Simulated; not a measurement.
# Tm2Ir4, PBE: a self-consistent calculation at fixed positions

Program: an electronic-structure code (development build), plane waves with its own PAW datasets. The cell is a known structure type with other elements put in, at an estimated volume. It was generated, and needn't be a real material.

## Input

Lengths are in Å, energies in eV and positions fractional. Keys for the starting density, mixing and convergence are left out.

```yaml
crystal:
  lattice:
    - [0.0, 3.64937, 3.64937]
    - [3.64937, 0.0, 3.64937]
    - [3.64937, 3.64937, 0.0]
  atoms:
    - { symbol: Tm, position: [0.0, 0.0, 0.0] }
    - { symbol: Tm, position: [0.25, 0.25, 0.25] }
    - { symbol: Ir, position: [0.625, 0.625, 0.625] }
    - { symbol: Ir, position: [0.125, 0.625, 0.625] }
    - { symbol: Ir, position: [0.625, 0.625, 0.125] }
    - { symbol: Ir, position: [0.625, 0.125, 0.625] }
kpoints:
  mp_grid: { grid: [4, 4, 4], shift: [0.0, 0.0, 0.0] }
magnetization:
  spin_polarized: false
scf:
  occupations: { method: fermi_dirac }
  lower_state_search: "off"
hamiltonian:
  pseudopotentials: { kind: paw }
  xc: pbe
basis:
  ecutwfc: 420
```

## Result

- Free energy: -73567.2510 eV per cell, -12261.2085 eV per atom (its zero depends on the PAW datasets)
- Energy extrapolated to zero smearing: -73566.8450 eV per cell
- Valence electrons: 114
- k-points at the start of the run: 8
- Spin: not polarised

Electrons near each atom are the smooth valence density's integral over a sphere (radii in Å: Tm 1.40, Ir 1.40). The spheres may overlap, only waves up to 11 Å⁻¹ are summed, and the values aren't ionic charges.

| Atom | Electrons |
|---|---|
| Tm 1 | 21.13 |
| Tm 2 | 21.13 |
| Ir 3 | 16.40 |
| Ir 4 | 16.40 |
| Ir 5 | 16.40 |
| Ir 6 | 16.40 |

Long-wave Fourier components of the smooth valence density, as its integral over the cell times exp(-iG·r), in electrons:

| h k l | d, Å | Re | Im |
|---|---|---|---|
| 1 1 1 | 4.214 | 0.43 | 0.43 |
| 0 0 1 | 4.214 | 0.43 | -0.43 |
| 0 1 0 | 4.214 | 0.43 | -0.43 |
| 1 0 0 | 4.214 | 0.43 | -0.43 |
| 1 1 2 | 2.580 | 28.4 | 0.00 |
| 1 2 1 | 2.580 | 28.4 | 0.00 |
| 1 -1 0 | 2.580 | 28.4 | 0.00 |
| 2 1 1 | 2.580 | 28.4 | 0.00 |
| 0 1 -1 | 2.580 | 28.4 | 0.00 |
| 1 0 -1 | 2.580 | 28.4 | 0.00 |
| 1 2 2 | 2.201 | 22.1 | -22.1 |
| 1 -1 1 | 2.201 | 22.1 | -22.1 |
| 1 -1 -1 | 2.201 | 22.1 | 22.1 |
| 2 1 2 | 2.201 | 22.1 | -22.1 |

This state isn't known to be the ground state.
